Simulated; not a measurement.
# MgSeSnAu, r2SCAN: a self-consistent calculation at fixed positions

Program: an electronic-structure code (development build), plane waves with its own PAW datasets. The cell is a known structure type with other elements put in, then strained and with its atoms displaced. It was generated, and needn't be a real material.

## Input

Lengths are in Å, energies in eV and positions fractional. Keys for the starting density, mixing and convergence are left out.

```yaml
crystal:
  lattice:
    - [-0.092814, 3.371923, 3.29523]
    - [3.283153, -0.041424, 3.243841]
    - [3.305699, 3.343079, -0.06397]
  atoms:
    - { symbol: Mg, position: [0.498625, 0.49068, 0.513759] }
    - { symbol: Se, position: [0.746096, 0.735265, 0.751619] }
    - { symbol: Sn, position: [0.008369, 0.000212, 0.009298] }
    - { symbol: Au, position: [0.254701, 0.268932, 0.248582] }
kpoints:
  mp_grid: { grid: [5, 5, 5], shift: [0.0, 0.0, 0.0] }
magnetization:
  spin_polarized: false
scf:
  occupations: { method: fermi_dirac }
  lower_state_search: "off"
hamiltonian:
  pseudopotentials: { kind: paw }
  xc: r2scan
basis:
  ecutwfc: 500
```

## Result

- Free energy: -26606.7523 eV per cell, -6651.6881 eV per atom (its zero depends on the PAW datasets)
- Energy extrapolated to zero smearing: -26606.7227 eV per cell
- Valence electrons: 59
- k-points at the start of the run: 63
- Spin: not polarised

Electrons near each atom are the smooth valence density's integral over a sphere (radii in Å: Mg 1.40, Se 1.40, Sn 1.40, Au 1.40). The spheres may overlap, only waves up to 11 Å⁻¹ are summed, and the values aren't ionic charges.

| Atom | Electrons |
|---|---|
| Mg 1 | 8.91 |
| Se 2 | 15.13 |
| Sn 3 | 12.26 |
| Au 4 | 18.01 |

Long-wave Fourier components of the smooth valence density, as its integral over the cell times exp(-iG·r), in electrons:

| h k l | d, Å | Re | Im |
|---|---|---|---|
| 1 0 0 | 3.923 | 1.29 | -2.22 |
| 0 0 1 | 3.879 | 2.26 | -1.49 |
| 0 1 0 | 3.842 | -0.84 | -2.00 |
| 1 1 1 | 3.780 | 5.11 | 0.54 |
| 1 0 1 | 3.378 | -8.38 | -1.48 |
| 0 1 1 | 3.339 | -8.15 | -0.29 |
| 1 1 0 | 3.300 | -7.99 | 0.56 |
| 1 -1 0 | 2.400 | 31.3 | -0.46 |
| 1 0 -1 | 2.389 | 31.2 | 0.61 |
| 0 1 -1 | 2.365 | 30.7 | 1.06 |
| 2 1 1 | 2.355 | 30.4 | -1.42 |
| 1 1 2 | 2.350 | 30.4 | -2.02 |
| 1 2 1 | 2.307 | 29.6 | -0.92 |
| 2 0 1 | 2.046 | 0.19 | -1.12 |

This state isn't known to be the ground state.
